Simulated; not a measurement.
# Cl6ZrTe4, PBE: a self-consistent calculation at fixed positions

Program: an electronic-structure code (development build), plane waves with its own PAW datasets. The cell is a known structure type with other elements put in, at an estimated volume. It was generated, and needn't be a real material.

## Input

Lengths are in Å, energies in eV and positions fractional. Keys for the starting density, mixing and convergence are left out.

```yaml
crystal:
  lattice:
    - [6.691111, 0.0, 0.0]
    - [0.618572, 6.718988, 0.0]
    - [1.920653, 1.986231, 7.274224]
  atoms:
    - { symbol: Cl, position: [0.1227, 0.6477, 0.1084] }
    - { symbol: Cl, position: [0.8773, 0.3523, 0.8916] }
    - { symbol: Zr, position: [0.0, 0.0, 0.0] }
    - { symbol: Cl, position: [0.2157, 0.0229, 0.6954] }
    - { symbol: Cl, position: [0.7843, 0.9771, 0.3046] }
    - { symbol: Cl, position: [0.27, 0.127, 0.0884] }
    - { symbol: Cl, position: [0.73, 0.873, 0.9116] }
    - { symbol: Te, position: [0.50408, 0.4202, 0.28775] }
    - { symbol: Te, position: [0.49592, 0.5798, 0.71225] }
    - { symbol: Te, position: [0.27738, 0.68076, 0.45809] }
    - { symbol: Te, position: [0.72262, 0.31924, 0.54191] }
kpoints:
  mp_grid: { grid: [3, 3, 3], shift: [0.0, 0.5, 0.0] }
magnetization:
  spin_polarized: false
scf:
  occupations: { method: gaussian, width: 0.016 }
  lower_state_search: "off"
hamiltonian:
  pseudopotentials: { kind: paw }
  xc: pbe
basis:
  ecutwfc: 420
```

## Result

- Free energy: -38590.7476 eV per cell, -3508.2498 eV per atom (its zero depends on the PAW datasets)
- Energy extrapolated to zero smearing: -38590.7476 eV per cell
- Valence electrons: 118
- k-points at the start of the run: 14
- Spin: not polarised

Electrons near each atom are the smooth valence density's integral over a sphere (radii in Å: Cl 1.28, Zr 1.40, Te 1.40). The spheres may overlap, only waves up to 11 Å⁻¹ are summed, and the values aren't ionic charges.

| Atom | Electrons |
|---|---|
| Cl 1 | 6.25 |
| Cl 2 | 6.25 |
| Zr 3 | 10.17 |
| Cl 4 | 6.25 |
| Cl 5 | 6.25 |
| Cl 6 | 6.26 |
| Cl 7 | 6.26 |
| Te 8 | 14.04 |
| Te 9 | 14.04 |
| Te 10 | 14.04 |
| Te 11 | 14.04 |

Long-wave Fourier components of the smooth valence density, as the integral over the cell of the density times exp(-iG·r), in electrons:

| h k l | d, Å | Re | Im |
|---|---|---|---|
| 0 0 1 | 7.274 | -7.79 | 0.00 |
| 1 0 0 | 6.482 | -12.8 | 0.00 |
| 0 1 0 | 6.482 | -12.9 | 0.00 |
| 0 1 1 | 5.632 | 20.3 | 0.00 |
| 1 0 1 | 5.515 | 17.6 | 0.00 |
| 1 1 1 | 4.750 | -0.43 | 0.00 |
| 1 1 0 | 4.642 | 47.6 | 0.00 |
| 1 -1 0 | 4.527 | 9.32 | 0.00 |
| 1 0 -1 | 4.364 | 27.5 | 0.00 |
| 0 1 -1 | 4.308 | 23.4 | 0.00 |
| 1 -1 -1 | 3.883 | 21.3 | 0.00 |
| 1 -1 1 | 3.805 | 12.8 | 0.00 |
| 0 0 2 | 3.637 | 5.49 | 0.00 |
| 0 1 2 | 3.603 | 6.10 | 0.00 |

This state isn't known to be the ground state.
